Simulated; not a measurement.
# Co2Fe2, PBEsol: a self-consistent calculation at fixed positions

Program: an electronic-structure code (development build), plane waves with its own PAW datasets. The cell is strained, with displaced atoms. It was generated, and needn't be a real material.

## Input

Lengths are in Å, energies in eV and positions fractional. Keys for the starting density, mixing and convergence are left out.

```yaml
crystal:
  lattice:
    - [2.930113, -0.008889, -2.841212]
    - [0.004305, 2.931099, 0.013194]
    - [2.936353, 0.0175, 2.847453]
  atoms:
    - { symbol: Co, position: [0.021048, 0.026319, 0.033056] }
    - { symbol: Co, position: [0.45086, 0.022242, 0.505992] }
    - { symbol: Fe, position: [0.930444, 0.554153, 0.536646] }
    - { symbol: Fe, position: [0.470639, 0.524104, 0.971749] }
kpoints:
  mp_grid: { grid: [5, 6, 5], shift: [0.0, 0.5, 0.0] }
magnetization:
  spin_polarized: false
scf:
  occupations: { method: fermi_dirac }
  lower_state_search: "off"
hamiltonian:
  pseudopotentials: { kind: paw }
  xc: pbesol
basis:
  ecutwfc: 420
```

## Result

- Free energy: -19081.2974 eV per cell, -4770.3244 eV per atom (its zero depends on the PAW datasets)
- Energy extrapolated to zero smearing: -19081.0738 eV per cell
- Valence electrons: 66
- k-points at the start of the run: 75
- Spin: not polarised

Electrons near each atom are the smooth valence density's integral over a sphere (radii in Å: Co 1.39, Fe 1.40). The spheres may overlap, only waves up to 11 Å⁻¹ are summed, and the values aren't ionic charges.

| Atom | Electrons |
|---|---|
| Co 1 | 16.76 |
| Co 2 | 16.80 |
| Fe 3 | 15.80 |
| Fe 4 | 15.85 |

Long-wave Fourier components of the smooth valence density, as its integral over the cell times exp(-iG·r), in electrons:

| h k l | d, Å | Re | Im |
|---|---|---|---|
| 0 0 1 | 4.088 | -0.16 | 2.94 |
| 1 0 0 | 4.080 | -0.47 | -3.07 |
| 1 0 1 | 2.933 | 2.13 | -7.18 |
| 0 1 0 | 2.931 | 2.81 | 1.70 |
| 1 0 -1 | 2.844 | 3.96 | -1.86 |
| 0 1 1 | 2.392 | -2.14 | -7.60 |
| 1 -1 0 | 2.385 | 3.33 | -8.02 |
| 1 1 0 | 2.375 | -0.28 | -5.65 |
| 0 1 -1 | 2.372 | 0.50 | 3.64 |
| 1 1 1 | 2.076 | 35.3 | -2.81 |
| 1 -1 1 | 2.070 | 33.5 | 10.9 |
| 1 -1 -1 | 2.050 | 31.0 | 15.4 |
| 0 0 2 | 2.044 | 34.1 | -5.46 |
| 2 0 0 | 2.040 | 30.6 | 12.6 |

This state isn't known to be the ground state.
